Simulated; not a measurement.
# In4O6, a composed functional: a self-consistent calculation at fixed positions

Program: an electronic-structure code (development build), plane waves with its own PAW datasets. The cell is a slab in vacuum. It was generated, and needn't be a real material.

## Input

Lengths are in Å, energies in eV and positions fractional. Keys for the starting density, mixing and convergence are left out.

```yaml
crystal:
  lattice:
    - [5.71499, 0.0, 0.0]
    - [-2.620759, 4.839737, 0.0]
    - [0.0, 0.0, 12.381345]
  atoms:
    - { symbol: In, position: [0.885375, 0.609347, 0.238036] }
    - { symbol: In, position: [0.302929, 0.293935, 0.158093] }
    - { symbol: In, position: [0.66679, 0.988369, 0.346471] }
    - { symbol: In, position: [0.529797, 0.911157, 0.061688] }
    - { symbol: O, position: [0.672063, 0.634337, 0.096653] }
    - { symbol: O, position: [0.507668, 0.561205, 0.314441] }
    - { symbol: O, position: [0.596667, 0.153094, 0.200417] }
    - { symbol: O, position: [0.152726, 0.570838, 0.129185] }
    - { symbol: O, position: [0.038551, 0.020756, 0.271831] }
    - { symbol: O, position: [0.237098, 0.075148, 0.020585] }
kpoints:
  mp_grid: { grid: [4, 4, 1], shift: [0.5, 0.5, 0.0] }
magnetization:
  spin_polarized: false
scf:
  occupations: { method: fermi_dirac }
  lower_state_search: "off"
hamiltonian:
  pseudopotentials: { kind: paw }
  xc: { exchange: r2scan, correlation: pbe }
basis:
  ecutwfc: 500
```

## Result

- Free energy: -25851.5943 eV per cell, -2585.1594 eV per atom (its zero depends on the PAW datasets)
- Energy extrapolated to zero smearing: -25851.5098 eV per cell
- Valence electrons: 88
- k-points at the start of the run: 8
- Spin: not polarised

Electrons near each atom are the smooth valence density's integral over a sphere (radii in Å: In 1.40, O 0.95). The spheres may overlap, only waves up to 11 Å⁻¹ are summed, and the values aren't ionic charges.

| Atom | Electrons |
|---|---|
| In 1 | 11.53 |
| In 2 | 11.74 |
| In 3 | 11.34 |
| In 4 | 11.37 |
| O 5 | 5.66 |
| O 6 | 5.58 |
| O 7 | 5.72 |
| O 8 | 5.67 |
| O 9 | 5.69 |
| O 10 | 5.52 |

Long-wave Fourier components of the smooth valence density, as its integral over the cell times exp(-iG·r), in electrons:

| h k l | d, Å | Re | Im |
|---|---|---|---|
| 0 0 1 | 12.381 | 25.8 | -63.2 |
| 0 0 2 | 6.191 | -18.3 | -19.3 |
| 1 0 0 | 5.026 | -14.4 | 4.51 |
| 0 1 0 | 4.840 | 7.57 | 3.56 |
| 1 -1 0 | 4.815 | 6.02 | 1.15 |
| 1 0 1 | 4.657 | 0.44 | -5.03 |
| 1 0 -1 | 4.657 | -13.7 | -17.5 |
| 0 1 1 | 4.508 | 2.18 | 0.18 |
| 0 1 -1 | 4.508 | -0.84 | 0.21 |
| 1 -1 1 | 4.488 | 0.15 | -10.7 |
| 1 -1 -1 | 4.488 | 0.88 | 0.56 |
| 0 0 3 | 4.127 | 3.87 | -3.99 |
| 1 0 2 | 3.902 | -20.9 | -5.64 |
| 1 0 -2 | 3.902 | 3.76 | -11.5 |

This state isn't known to be the ground state.
